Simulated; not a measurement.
# NPt, r2SCAN: a self-consistent calculation at fixed positions

Program: an electronic-structure code (development build), plane waves with its own PAW datasets. The cell is a known structure type with other elements put in, then strained and with its atoms displaced. It was generated, and needn't be a real material.

## Input

Lengths are in Å, energies in eV and positions fractional. Keys for the starting density, mixing and convergence are left out.

```yaml
crystal:
  lattice:
    - [2.953803, 0.006707, 0.009103]
    - [0.006707, 2.916972, 0.031341]
    - [0.009138, 0.031462, 2.896733]
  atoms:
    - { symbol: "N", position: [0.434003, 0.434116, 0.476036] }
    - { symbol: Pt, position: [0.89571, 0.028497, 0.168034] }
kpoints:
  mp_grid: { grid: [6, 6, 6], shift: [0.0, 0.5, 0.0] }
magnetization:
  spin_polarized: false
scf:
  occupations: { method: fermi_dirac }
  lower_state_search: "off"
hamiltonian:
  pseudopotentials: { kind: paw }
  xc: r2scan
basis:
  ecutwfc: 500
```

## Result

- Free energy: -12918.2617 eV per cell, -6459.1308 eV per atom (its zero depends on the PAW datasets)
- Energy extrapolated to zero smearing: -12918.2298 eV per cell
- Valence electrons: 23
- k-points at the start of the run: 108
- Spin: not polarised

Electrons near each atom are the smooth valence density's integral over a sphere (radii in Å: N 1.02, Pt 1.40). The spheres may overlap, only waves up to 11 Å⁻¹ are summed, and the values aren't ionic charges.

| Atom | Electrons |
|---|---|
| N 1 | 4.62 |
| Pt 2 | 16.96 |

Long-wave Fourier components of the smooth valence density, as the integral over the cell of the density times exp(-iG·r), in electrons:

| h k l | d, Å | Re | Im |
|---|---|---|---|
| 1 0 0 | 2.954 | 5.47 | 5.19 |
| 0 1 0 | 2.916 | 7.39 | -3.18 |
| 0 0 1 | 2.896 | 1.95 | -9.48 |
| 1 1 0 | 2.080 | 7.55 | 4.71 |
| 0 1 1 | 2.078 | 3.98 | -5.47 |
| 1 0 1 | 2.074 | 8.03 | -1.56 |
| 1 -1 0 | 2.071 | 6.70 | 5.11 |
| 1 0 -1 | 2.062 | 0.98 | 7.30 |
| 0 1 -1 | 2.033 | 6.11 | 5.56 |
| 1 1 1 | 1.705 | 3.07 | -3.69 |
| 1 -1 -1 | 1.693 | -2.79 | 4.52 |
| 1 -1 1 | 1.676 | 3.01 | -1.15 |
| 1 1 -1 | 1.674 | -0.87 | 3.58 |
| 2 0 0 | 1.477 | 1.49 | 3.91 |

This state isn't known to be the ground state.
